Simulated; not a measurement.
# DyRe3, a composed functional: a self-consistent calculation at fixed positions

Program: an electronic-structure code (development build), plane waves with its own PAW datasets. The cell is a known structure type with other elements put in, at an estimated volume. It was generated, and needn't be a real material.

## Input

Lengths are in Å, energies in eV and positions fractional. Keys for the starting density, mixing and convergence are left out.

```yaml
crystal:
  lattice:
    - [4.037376, 0.0, 0.0]
    - [0.0, 4.037376, 0.0]
    - [0.0, 0.0, 4.037376]
  atoms:
    - { symbol: Dy, position: [0.0, 0.0, 0.0] }
    - { symbol: Re, position: [0.0, 0.5, 0.5] }
    - { symbol: Re, position: [0.5, 0.0, 0.5] }
    - { symbol: Re, position: [0.5, 0.5, 0.0] }
kpoints:
  mp_grid: { grid: [3, 3, 3], shift: [0, 0, 0] }
magnetization:
  spin_polarized: false
scf:
  occupations: { method: fermi_dirac }
hamiltonian:
  pseudopotentials: { kind: paw }
  xc:
    exchange: pbe
    correlation: pbe
    exx: [{ coeff: 0.195, omega: 0.491 }, { coeff: 0.094 }]
basis:
  ecutwfc: 420
```

## Result

The hybrid ran on the mesh above. Its free energy and density were then corrected to a 5×5×5 mesh, by adding the change that a PBE run showed between the two meshes.

- Free energy: -43199.7947 eV per cell, -10799.9487 eV per atom (its zero depends on the PAW datasets)
- Valence electrons: 65
- Spin: not polarised

Electrons near each atom are the smooth valence density's integral over a sphere (radii in Å: Dy 1.40, Re 1.40). The spheres may overlap, only waves up to 11 Å⁻¹ are summed, and the values aren't ionic charges.

| Atom | Electrons |
|---|---|
| Dy 1 | 18.46 |
| Re 2 | 13.73 |
| Re 3 | 13.73 |
| Re 4 | 13.73 |

Long-wave Fourier components of the smooth valence density, as its integral over the cell times exp(-iG·r), in electrons:

| h k l | d, Å | Re | Im |
|---|---|---|---|
| 0 0 1 | 4.037 | 4.60 | 0.00 |
| 0 1 0 | 4.037 | 4.57 | 0.00 |
| 1 0 0 | 4.037 | 4.60 | 0.00 |
| 0 1 1 | 2.855 | 4.38 | 0.00 |
| 0 1 -1 | 2.855 | 4.38 | 0.00 |
| 1 0 1 | 2.855 | 4.42 | 0.00 |
| 1 0 -1 | 2.855 | 4.43 | 0.00 |
| 1 1 0 | 2.855 | 4.38 | 0.00 |
| 1 -1 0 | 2.855 | 4.38 | 0.00 |
| 1 1 1 | 2.331 | 27.7 | 0.00 |
| 1 1 -1 | 2.331 | 27.7 | 0.00 |
| 1 -1 1 | 2.331 | 27.7 | 0.00 |
| 1 -1 -1 | 2.331 | 27.7 | 0.00 |
| 0 0 2 | 2.019 | 22.3 | 0.00 |

This state isn't known to be the ground state.
